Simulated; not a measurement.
# Mn3RuY2, r2SCANh: a self-consistent calculation at fixed positions

Program: an electronic-structure code (development build), plane waves with its own PAW datasets. The cell is a crystal's, with a point defect. It was generated, and needn't be a real material.

## Input

Lengths are in Å, energies in eV and positions fractional. Keys for the starting density, mixing and convergence are left out.

```yaml
crystal:
  lattice:
    - [0.134976, 3.974928, 3.907828]
    - [4.130134, 0.064539, 3.978265]
    - [4.10745, 4.022681, 0.087223]
  atoms:
    - { symbol: Mn, position: [0.649061, 0.624024, 0.609422], spin: 4.5 }
    - { symbol: Mn, position: [0.139469, 0.627346, 0.614359], spin: -4.5 }
    - { symbol: Mn, position: [0.634251, 0.633926, 0.120425], spin: 4.5 }
    - { symbol: Ru, position: [0.622455, 0.122216, 0.629103], spin: -2.0 }
    - { symbol: "Y", position: [0.985589, 0.990186, 0.018035] }
    - { symbol: "Y", position: [0.250409, 0.256444, 0.248864] }
kpoints:
  mp_grid: { grid: [2, 2, 2], shift: [0, 0, 0] }
magnetization:
  spin_polarized: true
scf:
  occupations: { method: fermi_dirac }
hamiltonian:
  pseudopotentials: { kind: paw }
  xc: r2scanh
basis:
  ecutwfc: 500
```

## Result

The hybrid ran on the mesh above. Its free energy and density were then corrected to a 4×4×4 mesh, by adding the change that an r2SCAN run showed between the two meshes.

- Free energy: -25320.1822 eV per cell, -4220.0304 eV per atom (its zero depends on the PAW datasets)
- Valence electrons: 83
- k-points at the start of the run: 8
- Spin: collinear
- Total spin moment of the cell: about 3.4 μB

Electrons near each atom are the smooth valence density's integral over a sphere (radii in Å: Mn 1.40, Ru 1.40, Y 1.40). The spheres may overlap, only waves up to 11 Å⁻¹ are summed, and the values aren't ionic charges. The spin moments are the program's own, from other spheres that don't overlap.

| Atom | Electrons | Spin moment, μB |
|---|---|---|
| Mn 1 | 14.09 | 4.15 |
| Mn 2 | 14.10 | -4.19 |
| Mn 3 | 14.11 | 4.13 |
| Ru 4 | 14.99 | -0.10 |
| Y 5 | 8.82 | -0.12 |
| Y 6 | 8.81 | -0.14 |

Long-wave Fourier components of the smooth valence density, as its integral over the cell times exp(-iG·r), in electrons:

| h k l | d, Å | Re | Im |
|---|---|---|---|
| 1 1 1 | 4.694 | -10.7 | -9.42 |
| 0 1 0 | 4.596 | -9.53 | 11.2 |
| 0 0 1 | 4.559 | -11.2 | 8.42 |
| 1 0 0 | 4.489 | -9.40 | 11.9 |
| 0 1 1 | 4.048 | 2.32 | 0.04 |
| 1 0 1 | 3.965 | -0.10 | -0.25 |
| 1 1 0 | 3.897 | -2.31 | 1.46 |
| 1 1 2 | 2.873 | 9.10 | -0.34 |
| 1 2 1 | 2.865 | 10.5 | -1.66 |
| 1 -1 0 | 2.794 | 10.3 | -0.49 |
| 2 1 1 | 2.784 | 8.69 | 2.45 |
| 0 1 -1 | 2.775 | 10.2 | -0.67 |
| 1 0 -1 | 2.753 | 8.14 | 1.26 |
| 1 2 2 | 2.475 | 15.2 | -16.4 |

This state isn't known to be the ground state.
